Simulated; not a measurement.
# TbN, PBE: a self-consistent calculation at fixed positions

Program: an electronic-structure code (development build), plane waves with its own PAW datasets. The cell is a slab in vacuum. It was generated, and needn't be a real material.

## Input

Lengths are in Å, energies in eV and positions fractional. Keys for the starting density, mixing and convergence are left out.

```yaml
crystal:
  lattice:
    - [3.637005, 0.0, 0.0]
    - [1.795234, 2.999907, 0.0]
    - [0.0, 0.0, 18.67488177]
  atoms:
    - { symbol: Tb, position: [0.239751, 0.14992, 0.54484317] }
    - { symbol: "N", position: [0.701481, 0.56308, 0.45515683] }
kpoints:
  mp_grid: { grid: [6, 6, 1], shift: [0.5, 0.0, 0.0] }
magnetization:
  spin_polarized: false
scf:
  occupations: { method: fermi_dirac }
  lower_state_search: "off"
hamiltonian:
  pseudopotentials: { kind: paw }
  xc: pbe
efield:
  axis: 3
  dipole_correction: true
  amplitude: -0.156
basis:
  ecutwfc: 420
```

## Result

- Free energy: -10320.0542 eV per cell, -5160.0271 eV per atom (its zero depends on the PAW datasets)
- Energy extrapolated to zero smearing: -10319.6654 eV per cell
- Valence electrons: 24
- k-points at the start of the run: 18
- Spin: not polarised

Electrons near each atom are the smooth valence density's integral over a sphere (radii in Å: Tb 1.40, N 1.02). The spheres may overlap, only waves up to 11 Å⁻¹ are summed, and the values aren't ionic charges.

| Atom | Electrons |
|---|---|
| Tb 1 | 16.86 |
| N 2 | 4.31 |

Long-wave Fourier components of the smooth valence density, as its integral over the cell times exp(-iG·r), in electrons:

| h k l | d, Å | Re | Im |
|---|---|---|---|
| 0 0 1 | 18.675 | -22.7 | 3.74 |
| 0 0 2 | 9.337 | 19.1 | -6.80 |
| 0 0 3 | 6.225 | -14.0 | 8.80 |
| 0 0 4 | 4.669 | 8.31 | -9.69 |
| 0 0 5 | 3.735 | -2.86 | 9.57 |
| 1 0 0 | 3.121 | -0.25 | -8.62 |
| 0 0 6 | 3.112 | -1.79 | -8.64 |
| 1 1 0 | 3.099 | -9.48 | -11.0 |
| 1 0 1 | 3.078 | 4.38 | 8.68 |
| 1 0 -1 | 3.078 | -3.90 | 7.74 |
| 1 1 1 | 3.058 | 10.2 | 8.07 |
| 1 1 -1 | 3.058 | 7.84 | 13.0 |
| 0 1 0 | 3.000 | 3.76 | -8.09 |
| 0 1 1 | 2.962 | -0.66 | 10.4 |

This state isn't known to be the ground state.
